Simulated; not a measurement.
# H4Se8, a composed functional: a self-consistent calculation at fixed positions

Program: an electronic-structure code (development build), plane waves with its own PAW datasets. The cell is a known structure type with other elements put in, then strained and with its atoms displaced. It was generated, and needn't be a real material.

## Input

Lengths are in Å, energies in eV and positions fractional. Keys for the starting density, mixing and convergence are left out.

```yaml
crystal:
  lattice:
    - [5.674993, 0.002299, -0.000641]
    - [0.002299, 5.667238, 0.003157]
    - [-0.000641, 0.003157, 5.670389]
  atoms:
    - { symbol: H, position: [0.99425, 0.982323, 0.017269] }
    - { symbol: H, position: [0.504033, 0.988196, 0.519257] }
    - { symbol: H, position: [0.496163, 0.491145, 0.011317] }
    - { symbol: H, position: [0.969717, 0.48529, 0.491114] }
    - { symbol: Se, position: [0.368662, 0.406989, 0.37928] }
    - { symbol: Se, position: [0.114174, 0.593552, 0.862593] }
    - { symbol: Se, position: [0.858621, 0.119928, 0.602112] }
    - { symbol: Se, position: [0.582894, 0.898996, 0.09632] }
    - { symbol: Se, position: [0.624449, 0.627539, 0.624574] }
    - { symbol: Se, position: [0.882019, 0.411051, 0.120153] }
    - { symbol: Se, position: [0.11604, 0.889558, 0.380647] }
    - { symbol: Se, position: [0.414072, 0.147575, 0.881668] }
kpoints:
  mp_grid: { grid: [3, 3, 3], shift: [0.0, 0.5, 0.0] }
magnetization:
  spin_polarized: false
scf:
  occupations: { method: gaussian, width: 0.2664 }
  lower_state_search: "off"
hamiltonian:
  pseudopotentials: { kind: paw }
  xc:
    exchange: { pbe: { weight: 1.0, kappa: 1.287, mu: 0.1959 } }
    correlation: pbe
basis:
  ecutwfc: 420
```

## Result

- Free energy: -43738.6033 eV per cell, -3644.8836 eV per atom (its zero depends on the PAW datasets)
- Energy extrapolated to zero smearing: -43738.4888 eV per cell
- Valence electrons: 132
- k-points at the start of the run: 14
- Spin: not polarised

Electrons near each atom are the smooth valence density's integral over a sphere (radii in Å: H 0.66, Se 1.40). The spheres may overlap, only waves up to 11 Å⁻¹ are summed, and the values aren't ionic charges.

| Atom | Electrons |
|---|---|
| H 1 | 0.46 |
| H 2 | 0.47 |
| H 3 | 0.48 |
| H 4 | 0.47 |
| Se 5 | 14.86 |
| Se 6 | 14.98 |
| Se 7 | 14.88 |
| Se 8 | 15.13 |
| Se 9 | 14.86 |
| Se 10 | 14.98 |
| Se 11 | 14.85 |
| Se 12 | 15.16 |

Long-wave Fourier components of the smooth valence density, as its integral over the cell times exp(-iG·r), in electrons:

| h k l | d, Å | Re | Im |
|---|---|---|---|
| 1 0 0 | 5.675 | -3.45 | 1.33 |
| 0 0 1 | 5.670 | -0.42 | 1.53 |
| 0 1 0 | 5.667 | -4.31 | -0.82 |
| 1 1 0 | 4.012 | -3.88 | 4.36 |
| 1 0 -1 | 4.012 | -0.56 | 2.26 |
| 1 0 1 | 4.011 | -8.76 | -2.66 |
| 0 1 1 | 4.011 | -0.60 | -3.14 |
| 1 -1 0 | 4.008 | -5.46 | 1.63 |
| 0 1 -1 | 4.006 | -1.93 | -0.64 |
| 1 1 1 | 3.276 | -42.1 | -2.83 |
| 1 -1 -1 | 3.275 | -32.5 | -2.92 |
| 1 1 -1 | 3.274 | -32.3 | 3.99 |
| 1 -1 1 | 3.272 | -36.0 | -3.80 |
| 2 0 0 | 2.837 | 13.1 | 0.33 |

This state isn't known to be the ground state.
